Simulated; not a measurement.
# Bi2I4Cu2S2, PBE: a self-consistent calculation at fixed positions

Program: an electronic-structure code (development build), plane waves with its own PAW datasets. The cell is disordered. It was generated, and needn't be a real material.

## Input

Lengths are in Å, energies in eV and positions fractional. Keys for the starting density, mixing and convergence are left out.

```yaml
crystal:
  lattice:
    - [7.122889, 0.658324, 0.603608]
    - [0.005192, 5.953473, 0.049869]
    - [-0.703265, -1.481167, 6.946691]
  atoms:
    - { symbol: Bi, position: [0.666625, 0.72029, 0.550979] }
    - { symbol: Bi, position: [0.419631, 0.552035, 0.152684] }
    - { symbol: I, position: [0.384945, 0.952082, 0.901971] }
    - { symbol: I, position: [0.902539, 0.000164, 0.306562] }
    - { symbol: I, position: [0.047828, 0.232197, 0.723385] }
    - { symbol: I, position: [0.427094, 0.107196, 0.354873] }
    - { symbol: Cu, position: [0.985382, 0.769132, 0.87818] }
    - { symbol: Cu, position: [0.610775, 0.30151, 0.754571] }
    - { symbol: S, position: [0.285649, 0.556848, 0.601411] }
    - { symbol: S, position: [0.852265, 0.385391, 0.095969] }
kpoints:
  mp_grid: { grid: [3, 3, 3], shift: [0.0, 0.5, 0.0] }
magnetization:
  spin_polarized: false
scf:
  occupations: { method: fermi_dirac }
  lower_state_search: "off"
hamiltonian:
  pseudopotentials: { kind: paw }
  xc: pbe
basis:
  ecutwfc: 420
```

## Result

- Free energy: -69893.5439 eV per cell, -6989.3544 eV per atom (its zero depends on the PAW datasets)
- Energy extrapolated to zero smearing: -69893.4259 eV per cell
- Valence electrons: 148
- k-points at the start of the run: 14
- Spin: not polarised

Electrons near each atom are the smooth valence density's integral over a sphere (radii in Å: Bi 1.40, I 1.40, Cu 1.40, S 1.32). The spheres may overlap, only waves up to 11 Å⁻¹ are summed, and the values aren't ionic charges.

| Atom | Electrons |
|---|---|
| Bi 1 | 12.62 |
| Bi 2 | 12.58 |
| I 3 | 15.04 |
| I 4 | 15.01 |
| I 5 | 14.98 |
| I 6 | 15.04 |
| Cu 7 | 17.92 |
| Cu 8 | 17.97 |
| S 9 | 5.04 |
| S 10 | 4.95 |

Long-wave Fourier components of the smooth valence density, as its integral over the cell times exp(-iG·r), in electrons:

| h k l | d, Å | Re | Im |
|---|---|---|---|
| 1 0 0 | 7.146 | -9.85 | 4.74 |
| 0 0 1 | 6.993 | 3.92 | 21.4 |
| 0 1 0 | 5.811 | 15.8 | -3.91 |
| 1 0 -1 | 5.041 | 10.7 | -19.5 |
| 0 1 -1 | 4.978 | -8.81 | 19.0 |
| 1 0 1 | 4.957 | 4.46 | -1.22 |
| 1 1 0 | 4.717 | 8.43 | 5.61 |
| 1 -1 0 | 4.326 | 8.58 | -14.7 |
| 1 1 -1 | 4.263 | 4.38 | 4.24 |
| 0 1 1 | 4.091 | 2.64 | 1.93 |
| 1 -1 1 | 3.927 | 2.27 | -27.0 |
| 1 1 1 | 3.633 | 16.3 | 2.40 |
| 2 0 0 | 3.573 | 36.3 | 16.8 |
| 0 0 2 | 3.497 | -26.9 | 21.8 |

This state isn't known to be the ground state.
